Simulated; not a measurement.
# Mo2Sb8, r2SCAN: a self-consistent calculation at fixed positions

Program: an electronic-structure code (development build), plane waves with its own PAW datasets. The cell is a known structure type with other elements put in, at an estimated volume. It was generated, and needn't be a real material.

## Input

Lengths are in Å, energies in eV and positions fractional. Keys for the starting density, mixing and convergence are left out.

```yaml
crystal:
  lattice:
    - [6.224754, 0.0, 0.0]
    - [3.112377, -6.525271, 0.0]
    - [2.403577, 0.0, -6.381093]
  atoms:
    - { symbol: Mo, position: [0.06241, 0.87518, 0.75] }
    - { symbol: Mo, position: [0.93759, 0.12482, 0.25] }
    - { symbol: Sb, position: [0.36236, 0.82282, 0.32203] }
    - { symbol: Sb, position: [0.81482, 0.82282, 0.17797] }
    - { symbol: Sb, position: [0.63764, 0.17718, 0.67797] }
    - { symbol: Sb, position: [0.18518, 0.17718, 0.82203] }
    - { symbol: Sb, position: [0.49503, 0.5577, 0.81004] }
    - { symbol: Sb, position: [0.94727, 0.5577, 0.68996] }
    - { symbol: Sb, position: [0.50497, 0.4423, 0.18996] }
    - { symbol: Sb, position: [0.05273, 0.4423, 0.31004] }
kpoints:
  mp_grid: { grid: [4, 3, 3], shift: [0.5, 0.5, 0.0] }
magnetization:
  spin_polarized: false
scf:
  occupations: { method: fermi_dirac }
  lower_state_search: "off"
hamiltonian:
  pseudopotentials: { kind: paw }
  xc: r2scan
basis:
  ecutwfc: 500
```

## Result

- Free energy: -61925.0244 eV per cell, -6192.5024 eV per atom (its zero depends on the PAW datasets)
- Energy extrapolated to zero smearing: -61924.9855 eV per cell
- Valence electrons: 148
- k-points at the start of the run: 18
- Spin: not polarised

Electrons near each atom are the smooth valence density's integral over a sphere (radii in Å: Mo 1.40, Sb 1.40). The spheres may overlap, only waves up to 11 Å⁻¹ are summed, and the values aren't ionic charges.

| Atom | Electrons |
|---|---|
| Mo 1 | 12.53 |
| Mo 2 | 12.53 |
| Sb 3 | 13.27 |
| Sb 4 | 13.27 |
| Sb 5 | 13.27 |
| Sb 6 | 13.27 |
| Sb 7 | 13.36 |
| Sb 8 | 13.36 |
| Sb 9 | 13.36 |
| Sb 10 | 13.36 |

Long-wave Fourier components of the smooth valence density, as its integral over the cell times exp(-iG·r), in electrons:

| h k l | d, Å | Re | Im |
|---|---|---|---|
| 0 1 0 | 6.525 | -8.41 | 0.00 |
| 1 0 0 | 5.319 | 13.6 | 0.00 |
| 1 1 0 | 5.319 | 13.6 | 0.00 |
| 1 0 1 | 4.943 | -0.88 | 0.00 |
| 1 1 1 | 4.943 | 0.88 | 0.00 |
| 0 1 1 | 4.562 | 6.98 | 0.00 |
| 0 1 -1 | 4.562 | -6.98 | 0.00 |
| 1 0 -1 | 3.561 | -9.47 | 0.00 |
| 1 1 -1 | 3.561 | 9.47 | 0.00 |
| 1 2 0 | 3.486 | 10.3 | 0.00 |
| 1 -1 0 | 3.486 | 10.3 | 0.00 |
| 1 2 1 | 3.373 | -54.5 | 0.00 |
| 1 -1 1 | 3.373 | 54.5 | 0.00 |
| 0 2 0 | 3.263 | 5.20 | 0.00 |

This state isn't known to be the ground state.
